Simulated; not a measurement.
# Bi2GdIO4, a composed functional: a self-consistent calculation at fixed positions

Program: an electronic-structure code (development build), plane waves with its own PAW datasets. The cell is a known structure type with other elements put in, at an estimated volume. It was generated, and needn't be a real material.

## Input

Lengths are in Å, energies in eV and positions fractional. Keys for the starting density, mixing and convergence are left out.

```yaml
crystal:
  lattice:
    - [3.94292464, 0.0, 0.0]
    - [0.0, 3.94292464, 0.0]
    - [0.0, 0.0, 9.66282973]
  atoms:
    - { symbol: Bi, position: [0.5, 0.5, 0.7414] }
    - { symbol: Bi, position: [0.5, 0.5, 0.2586] }
    - { symbol: Gd, position: [0.0, 0.0, 0.0] }
    - { symbol: I, position: [0.0, 0.0, 0.5] }
    - { symbol: O, position: [0.5, 0.0, 0.858] }
    - { symbol: O, position: [0.0, 0.5, 0.858] }
    - { symbol: O, position: [0.5, 0.0, 0.142] }
    - { symbol: O, position: [0.0, 0.5, 0.142] }
kpoints:
  mp_grid: { grid: [5, 5, 2], shift: [0.5, 0.5, 0.5] }
magnetization:
  spin_polarized: false
scf:
  occupations: { method: fermi_dirac }
  lower_state_search: "off"
hamiltonian:
  pseudopotentials: { kind: paw }
  xc:
    exchange: { pbe: { weight: 1.0, kappa: 0.604, mu: 0.263 } }
    correlation: { pbe: { weight: 1.0, beta: 0.0772 } }
basis:
  ecutwfc: 420
```

## Result

- Free energy: -44081.3720 eV per cell, -5510.1715 eV per atom (its zero depends on the PAW datasets)
- Energy extrapolated to zero smearing: -44081.0489 eV per cell
- Valence electrons: 89
- k-points at the start of the run: 6
- Spin: not polarised

Electrons near each atom are the smooth valence density's integral over a sphere (radii in Å: Bi 1.40, Gd 1.40, I 1.40, O 0.95). The spheres may overlap, only waves up to 11 Å⁻¹ are summed, and the values aren't ionic charges.

| Atom | Electrons |
|---|---|
| Bi 1 | 12.68 |
| Bi 2 | 12.68 |
| Gd 3 | 15.87 |
| I 4 | 15.12 |
| O 5 | 5.66 |
| O 6 | 5.66 |
| O 7 | 5.66 |
| O 8 | 5.66 |

Long-wave Fourier components of the smooth valence density, as its integral over the cell times exp(-iG·r), in electrons:

| h k l | d, Å | Re | Im |
|---|---|---|---|
| 0 0 1 | 9.663 | 14.0 | 0.00 |
| 0 0 2 | 4.831 | 0.90 | 0.00 |
| 0 1 0 | 3.943 | 5.40 | 0.00 |
| 1 0 0 | 3.943 | 5.40 | 0.00 |
| 0 1 1 | 3.651 | 1.54 | 0.00 |
| 0 1 -1 | 3.651 | 1.54 | 0.00 |
| 1 0 1 | 3.651 | 1.54 | 0.00 |
| 1 0 -1 | 3.651 | 1.54 | 0.00 |
| 0 0 3 | 3.221 | -13.7 | 0.00 |
| 0 1 2 | 3.055 | 36.9 | 0.00 |
| 0 1 -2 | 3.055 | 36.9 | 0.00 |
| 1 0 2 | 3.055 | 36.9 | 0.00 |
| 1 0 -2 | 3.055 | 36.9 | 0.00 |
| 1 1 0 | 2.788 | 16.5 | 0.00 |

This state isn't known to be the ground state.
